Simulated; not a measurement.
# I2N2Ca4, a composed functional: a self-consistent calculation at fixed positions

Program: an electronic-structure code (development build), plane waves with its own PAW datasets. The cell is a slab in vacuum. It was generated, and needn't be a real material.

## Input

Lengths are in Å, energies in eV and positions fractional. Keys for the starting density, mixing and convergence are left out.

```yaml
crystal:
  lattice:
    - [3.805261, 0.0, 0.0]
    - [0.089581, 21.456684, 0.0]
    - [0.0, 0.0, 19.53330693]
  atoms:
    - { symbol: I, position: [0.563185, 0.761944, 0.44004769] }
    - { symbol: I, position: [0.021453, 0.24502, 0.50756605] }
    - { symbol: "N", position: [0.640191, 0.982814, 0.56484583] }
    - { symbol: "N", position: [0.527869, 0.497584, 0.54636388] }
    - { symbol: Ca, position: [0.61467, 0.076969, 0.44854083] }
    - { symbol: Ca, position: [0.055882, 0.591627, 0.49919592] }
    - { symbol: Ca, position: [0.655263, 0.412247, 0.43515417] }
    - { symbol: Ca, position: [0.009913, 0.907248, 0.50472475] }
kpoints:
  mp_grid: { grid: [5, 1, 1], shift: [0.0, 0.5, 0.0] }
magnetization:
  spin_polarized: false
scf:
  occupations: { method: gaussian, width: 0.1137 }
  lower_state_search: "off"
hamiltonian:
  pseudopotentials: { kind: paw }
  xc:
    exchange: { pbe: { weight: 1.0, kappa: 1.131, mu: 0.273 } }
    correlation: pbe
efield:
  axis: 3
  dipole_correction: true
  amplitude: -0.256
basis:
  ecutwfc: 420
```

## Result

- Free energy: -23245.9162 eV per cell, -2905.7395 eV per atom (its zero depends on the PAW datasets)
- Energy extrapolated to zero smearing: -23245.8826 eV per cell
- Valence electrons: 84
- k-points at the start of the run: 3
- Spin: not polarised

Electrons near each atom are the smooth valence density's integral over a sphere (radii in Å: I 1.40, N 1.02, Ca 1.40). The spheres may overlap, only waves up to 11 Å⁻¹ are summed, and the values aren't ionic charges.

| Atom | Electrons |
|---|---|
| I 1 | 15.06 |
| I 2 | 15.01 |
| N 3 | 4.30 |
| N 4 | 4.26 |
| Ca 5 | 8.23 |
| Ca 6 | 8.23 |
| Ca 7 | 8.24 |
| Ca 8 | 8.31 |

Long-wave Fourier components of the smooth valence density, as the integral over the cell of the density times exp(-iG·r), in electrons:

| h k l | d, Å | Re | Im |
|---|---|---|---|
| 0 1 0 | 21.457 | 2.09 | 1.43 |
| 0 0 1 | 19.533 | -79.5 | -8.33 |
| 0 1 1 | 14.444 | 1.40 | 0.10 |
| 0 1 -1 | 14.444 | -5.35 | -1.77 |
| 0 2 0 | 10.728 | -5.61 | 3.43 |
| 0 0 2 | 9.767 | 67.2 | 14.5 |
| 0 2 1 | 9.403 | 6.62 | 2.72 |
| 0 2 -1 | 9.403 | 4.64 | -8.40 |
| 0 1 2 | 8.889 | -4.45 | -2.16 |
| 0 1 -2 | 8.889 | 7.73 | 0.65 |
| 0 2 2 | 7.222 | -7.22 | -8.61 |
| 0 2 -2 | 7.222 | -4.07 | 11.2 |
| 0 3 0 | 7.152 | -3.69 | 1.46 |
| 0 3 1 | 6.716 | -9.17 | -2.45 |

This state isn't known to be the ground state.
